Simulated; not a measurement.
# Nd2O2Cl2, PBE +U: a self-consistent calculation at fixed positions

Program: an electronic-structure code (development build), plane waves with its own PAW datasets. The cell is a known structure type with other elements put in, at an estimated volume. It was generated, and needn't be a real material.

## Input

Lengths are in Å, energies in eV and positions fractional. Keys for the starting density, mixing and convergence are left out.

```yaml
crystal:
  lattice:
    - [3.946033, 0.0, 0.0]
    - [0.0, 3.946033, 0.0]
    - [0.0, 0.0, 7.484398]
  atoms:
    - { symbol: Nd, position: [0.0, 0.5, 0.16], spin: 3.0 }
    - { symbol: Nd, position: [0.5, 0.0, 0.84], spin: -3.0 }
    - { symbol: O, position: [0.0, 0.0, 0.0] }
    - { symbol: O, position: [0.5, 0.5, 0.0] }
    - { symbol: Cl, position: [0.0, 0.5, 0.64] }
    - { symbol: Cl, position: [0.5, 0.0, 0.36] }
kpoints:
  mp_grid: { grid: [5, 5, 3], shift: [0.5, 0.5, 0.0] }
magnetization:
  spin_polarized: true
scf:
  occupations: { method: fermi_dirac }
hamiltonian:
  pseudopotentials: { kind: paw }
  xc: pbe
  hubbard:
    sites: [{ species: Nd, l: f, u_eff: 7.03 }]
    projectors: all-electron-ortho-atomic
basis:
  ecutwfc: 420
```

## Result

- Free energy: -17966.9709 eV per cell, -2994.4952 eV per atom (its zero depends on the PAW datasets)
- Energy extrapolated to zero smearing: -17966.9709 eV per cell
- Valence electrons: 54
- k-points at the start of the run: 38 (the crystal's symmetry wasn't imposed)
- Spin: collinear
- Total spin moment of the cell: about 0.0 μB

Electrons near each atom are the smooth valence density's integral over a sphere (radii in Å: Nd 1.40, O 0.95, Cl 1.28). The spheres may overlap, only waves up to 11 Å⁻¹ are summed, and the values aren't ionic charges. The spin moments are the program's own, from other spheres that don't overlap.

| Atom | Electrons | Spin moment, μB |
|---|---|---|
| Nd 1 | 11.51 | 2.87 |
| Nd 2 | 11.51 | -2.87 |
| O 3 | 5.76 | 0.00 |
| O 4 | 5.76 | 0.00 |
| Cl 5 | 6.23 | 0.01 |
| Cl 6 | 6.23 | -0.01 |

Long-wave Fourier components of the smooth valence density, as its integral over the cell times exp(-iG·r), in electrons:

| h k l | d, Å | Re | Im |
|---|---|---|---|
| 0 0 1 | 7.484 | 16.4 | 0.00 |
| 0 0 2 | 3.742 | 1.62 | 0.00 |
| 0 1 1 | 3.491 | 0.00 | 6.36 |
| 0 1 -1 | 3.491 | 0.00 | -6.36 |
| 1 0 1 | 3.491 | 0.00 | -6.36 |
| 1 0 -1 | 3.491 | 0.00 | 6.36 |
| 1 1 0 | 2.790 | -9.44 | 0.00 |
| 1 -1 0 | 2.790 | -9.44 | 0.00 |
| 0 1 2 | 2.715 | 0.00 | 16.3 |
| 0 1 -2 | 2.715 | 0.00 | -16.3 |
| 1 0 2 | 2.715 | 0.00 | -16.3 |
| 1 0 -2 | 2.715 | 0.00 | 16.3 |
| 1 1 1 | 2.615 | 6.06 | 0.00 |
| 1 1 -1 | 2.615 | 6.05 | 0.00 |

This state isn't known to be the ground state. An open f shell has many self-consistent states, and a run often ends in a higher one.
